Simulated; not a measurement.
# Y5Si10, r2SCAN: a self-consistent calculation at fixed positions

Program: an electronic-structure code (development build), plane waves with its own PAW datasets. The cell is a slab in vacuum. It was generated, and needn't be a real material.

## Input

Lengths are in Å, energies in eV and positions fractional. Keys for the starting density, mixing and convergence are left out.

```yaml
crystal:
  lattice:
    - [4.232881, 0.0, 0.0]
    - [-0.179846, 3.673885, 0.0]
    - [0.0, 0.0, 31.82516108]
  atoms:
    - { symbol: "Y", position: [0.990744, 0.764535, 0.30503318] }
    - { symbol: "Y", position: [0.955568, 0.215435, 0.40432042] }
    - { symbol: "Y", position: [0.892445, 0.703802, 0.49663768] }
    - { symbol: "Y", position: [0.898899, 0.216709, 0.60195955] }
    - { symbol: "Y", position: [0.908516, 0.654322, 0.70507565] }
    - { symbol: Si, position: [0.446557, 0.191179, 0.33405549] }
    - { symbol: Si, position: [0.448108, 0.705302, 0.43522803] }
    - { symbol: Si, position: [0.419108, 0.133782, 0.53684218] }
    - { symbol: Si, position: [0.417599, 0.662973, 0.63924066] }
    - { symbol: Si, position: [0.363998, 0.146451, 0.73291573] }
    - { symbol: Si, position: [0.510858, 0.236957, 0.26708427] }
    - { symbol: Si, position: [0.460405, 0.760655, 0.36618445] }
    - { symbol: Si, position: [0.447332, 0.245104, 0.46925761] }
    - { symbol: Si, position: [0.385873, 0.704234, 0.56647862] }
    - { symbol: Si, position: [0.429019, 0.115442, 0.67119941] }
kpoints:
  mp_grid: { grid: [4, 5, 1], shift: [0.0, 0.0, 0.0] }
magnetization:
  spin_polarized: false
scf:
  occupations: { method: gaussian, width: 0.0311 }
  lower_state_search: "off"
hamiltonian:
  pseudopotentials: { kind: paw }
  xc: r2scan
efield:
  axis: 3
  dipole_correction: true
basis:
  ecutwfc: 500
```

## Result

- Free energy: -25687.3400 eV per cell, -1712.4893 eV per atom (its zero depends on the PAW datasets)
- Energy extrapolated to zero smearing: -25687.3373 eV per cell
- Valence electrons: 95
- k-points at the start of the run: 11
- Spin: not polarised

Electrons near each atom are the smooth valence density's integral over a sphere (radii in Å: Y 1.40, Si 1.40). The spheres may overlap, only waves up to 11 Å⁻¹ are summed, and the values aren't ionic charges.

| Atom | Electrons |
|---|---|
| Y 1 | 9.02 |
| Y 2 | 9.06 |
| Y 3 | 9.13 |
| Y 4 | 9.02 |
| Y 5 | 8.98 |
| Si 6 | 4.37 |
| Si 7 | 4.26 |
| Si 8 | 4.35 |
| Si 9 | 4.17 |
| Si 10 | 3.62 |
| Si 11 | 3.30 |
| Si 12 | 4.31 |
| Si 13 | 4.28 |
| Si 14 | 4.25 |
| Si 15 | 4.45 |

Long-wave Fourier components of the smooth valence density, as its integral over the cell times exp(-iG·r), in electrons:

| h k l | d, Å | Re | Im |
|---|---|---|---|
| 0 0 1 | 31.825 | -60.2 | 0.67 |
| 0 0 2 | 15.913 | -0.10 | 1.12 |
| 0 0 3 | 10.608 | 19.5 | -2.88 |
| 0 0 4 | 7.956 | 0.84 | 1.61 |
| 0 0 5 | 6.365 | -12.9 | 0.40 |
| 0 0 6 | 5.304 | 0.27 | 0.89 |
| 0 0 7 | 4.546 | 10.8 | -3.99 |
| 1 0 0 | 4.228 | 12.5 | 6.54 |
| 1 0 1 | 4.191 | -9.95 | -5.86 |
| 1 0 -1 | 4.191 | -6.21 | -4.64 |
| 1 0 2 | 4.086 | 1.37 | 4.22 |
| 1 0 -2 | 4.086 | -2.75 | 0.70 |
| 0 0 8 | 3.978 | -1.68 | 3.65 |
| 1 0 3 | 3.927 | 4.51 | -2.47 |

This state isn't known to be the ground state.
